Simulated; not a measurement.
# Mo2K4O8, PBE: a self-consistent calculation at fixed positions

Program: an electronic-structure code (development build), plane waves with its own PAW datasets. The cell is strained, with displaced atoms. It was generated, and needn't be a real material.

## Input

Lengths are in Å, energies in eV and positions fractional. Keys for the starting density, mixing and convergence are left out.

```yaml
crystal:
  lattice:
    - [0.062868, 6.407851, -0.061091]
    - [6.114043, -3.140096, -0.105706]
    - [3.408382, 0.102058, -7.119358]
  atoms:
    - { symbol: Mo, position: [0.176252, 0.35047, 0.776255] }
    - { symbol: Mo, position: [0.822054, 0.647574, 0.230962] }
    - { symbol: K, position: [0.839058, 0.690727, 0.741113] }
    - { symbol: K, position: [0.153079, 0.30688, 0.257468] }
    - { symbol: K, position: [0.50628, 0.015682, 0.762741] }
    - { symbol: K, position: [0.490711, 0.983888, 0.235585] }
    - { symbol: O, position: [0.332814, 0.665444, 0.616512] }
    - { symbol: O, position: [0.662213, 0.328917, 0.385476] }
    - { symbol: O, position: [0.087341, 0.171504, 0.642677] }
    - { symbol: O, position: [0.91427, 0.826686, 0.360869] }
    - { symbol: O, position: [0.38256, 0.293362, 0.922814] }
    - { symbol: O, position: [0.08386, 0.710312, 0.078721] }
    - { symbol: O, position: [0.618135, 0.716616, 0.078281] }
    - { symbol: O, position: [0.91111, 0.28701, 0.924623] }
kpoints:
  mp_grid: { grid: [3, 4, 3], shift: [0.0, 0.5, 0.5] }
magnetization:
  spin_polarized: false
scf:
  occupations: { method: fermi_dirac }
  lower_state_search: "off"
hamiltonian:
  pseudopotentials: { kind: paw }
  xc: pbe
basis:
  ecutwfc: 420
```

## Result

- Free energy: -20612.4427 eV per cell, -1472.3173 eV per atom (its zero depends on the PAW datasets)
- Energy extrapolated to zero smearing: -20612.4427 eV per cell
- Valence electrons: 112
- k-points at the start of the run: 18
- Spin: not polarised

Electrons near each atom are the smooth valence density's integral over a sphere (radii in Å: Mo 1.40, K 1.40, O 0.95). The spheres may overlap, only waves up to 11 Å⁻¹ are summed, and the values aren't ionic charges.

| Atom | Electrons |
|---|---|
| Mo 1 | 13.97 |
| Mo 2 | 13.92 |
| K 3 | 7.83 |
| K 4 | 7.83 |
| K 5 | 7.81 |
| K 6 | 7.82 |
| O 7 | 5.70 |
| O 8 | 5.69 |
| O 9 | 5.65 |
| O 10 | 5.67 |
| O 11 | 5.63 |
| O 12 | 5.66 |
| O 13 | 5.60 |
| O 14 | 5.66 |

Long-wave Fourier components of the smooth valence density, as its integral over the cell times exp(-iG·r), in electrons:

| h k l | d, Å | Re | Im |
|---|---|---|---|
| 0 0 1 | 7.041 | 8.54 | -0.08 |
| 0 1 1 | 5.770 | 12.9 | -0.55 |
| 1 0 0 | 5.555 | 8.63 | 0.15 |
| 1 -1 0 | 5.508 | 9.71 | 0.15 |
| 0 1 0 | 5.484 | -9.65 | -0.11 |
| 1 0 1 | 4.997 | 17.4 | -0.52 |
| 1 -1 -1 | 4.864 | 17.2 | 0.43 |
| 1 -1 1 | 3.953 | -17.4 | 1.10 |
| 1 0 -1 | 3.920 | -17.3 | -0.07 |
| 0 1 2 | 3.859 | 20.6 | -0.77 |
| 0 1 -1 | 3.608 | -18.2 | -0.28 |
| 0 0 2 | 3.521 | -28.9 | 0.39 |
| 1 1 1 | 3.479 | -10.5 | 0.07 |
| 1 -2 -1 | 3.411 | -10.5 | 0.34 |

This state isn't known to be the ground state.
